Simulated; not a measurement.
# Li3LaBi2, a composed functional: a self-consistent calculation at fixed positions

Program: an electronic-structure code (development build), plane waves with its own PAW datasets. The cell is strained, with displaced atoms. It was generated, and needn't be a real material.

## Input

Lengths are in Å, energies in eV and positions fractional. Keys for the starting density, mixing and convergence are left out.

```yaml
crystal:
  lattice:
    - [4.823966, 0.015162, 0.03789]
    - [-2.398852, 4.020043, 0.053884]
    - [0.060797, 0.134937, 7.778756]
  atoms:
    - { symbol: Li, position: [0.286157, 0.691536, 0.63441] }
    - { symbol: Li, position: [0.731208, 0.367552, 0.35631] }
    - { symbol: Li, position: [0.971287, 0.983277, 0.514147] }
    - { symbol: La, position: [0.959005, 0.94344, 0.020624] }
    - { symbol: Bi, position: [0.377475, 0.653092, 0.253341] }
    - { symbol: Bi, position: [0.599853, 0.338113, 0.739125] }
kpoints:
  mp_grid: { grid: [4, 5, 3], shift: [0.0, 0.0, 0.5] }
magnetization:
  spin_polarized: false
scf:
  occupations: { method: fermi_dirac }
  lower_state_search: "off"
hamiltonian:
  pseudopotentials: { kind: paw }
  xc: { exchange: r2scan, correlation: pbe }
basis:
  ecutwfc: 500
```

## Result

- Free energy: -31702.7626 eV per cell, -5283.7938 eV per atom (its zero depends on the PAW datasets)
- Energy extrapolated to zero smearing: -31702.7607 eV per cell
- Valence electrons: 50
- k-points at the start of the run: 31
- Spin: not polarised

Electrons near each atom are the smooth valence density's integral over a sphere (radii in Å: Li 1.40, La 1.40, Bi 1.40). The spheres may overlap, only waves up to 11 Å⁻¹ are summed, and the values aren't ionic charges.

| Atom | Electrons |
|---|---|
| Li 1 | 2.67 |
| Li 2 | 2.69 |
| Li 3 | 2.45 |
| La 4 | 8.13 |
| Bi 5 | 13.08 |
| Bi 6 | 13.01 |

Long-wave Fourier components of the smooth valence density, as its integral over the cell times exp(-iG·r), in electrons:

| h k l | d, Å | Re | Im |
|---|---|---|---|
| 0 0 1 | 7.774 | 1.74 | -1.03 |
| 1 0 0 | 4.149 | -9.02 | 0.85 |
| 1 -1 0 | 4.127 | 2.44 | -0.97 |
| 0 1 0 | 4.026 | -6.02 | 2.39 |
| 0 0 2 | 3.887 | -13.4 | -2.84 |
| 1 0 1 | 3.709 | -5.00 | -0.70 |
| 1 -1 -1 | 3.652 | -11.7 | -0.11 |
| 1 -1 1 | 3.638 | 22.1 | 0.13 |
| 0 1 1 | 3.628 | 18.2 | 2.20 |
| 1 0 -1 | 3.613 | 13.1 | 2.23 |
| 0 1 -1 | 3.524 | -8.72 | 1.07 |
| 1 0 2 | 2.882 | 14.3 | 1.47 |
| 0 1 2 | 2.847 | 15.7 | 0.21 |
| 1 -1 -2 | 2.837 | 6.34 | 0.86 |

This state isn't known to be the ground state.
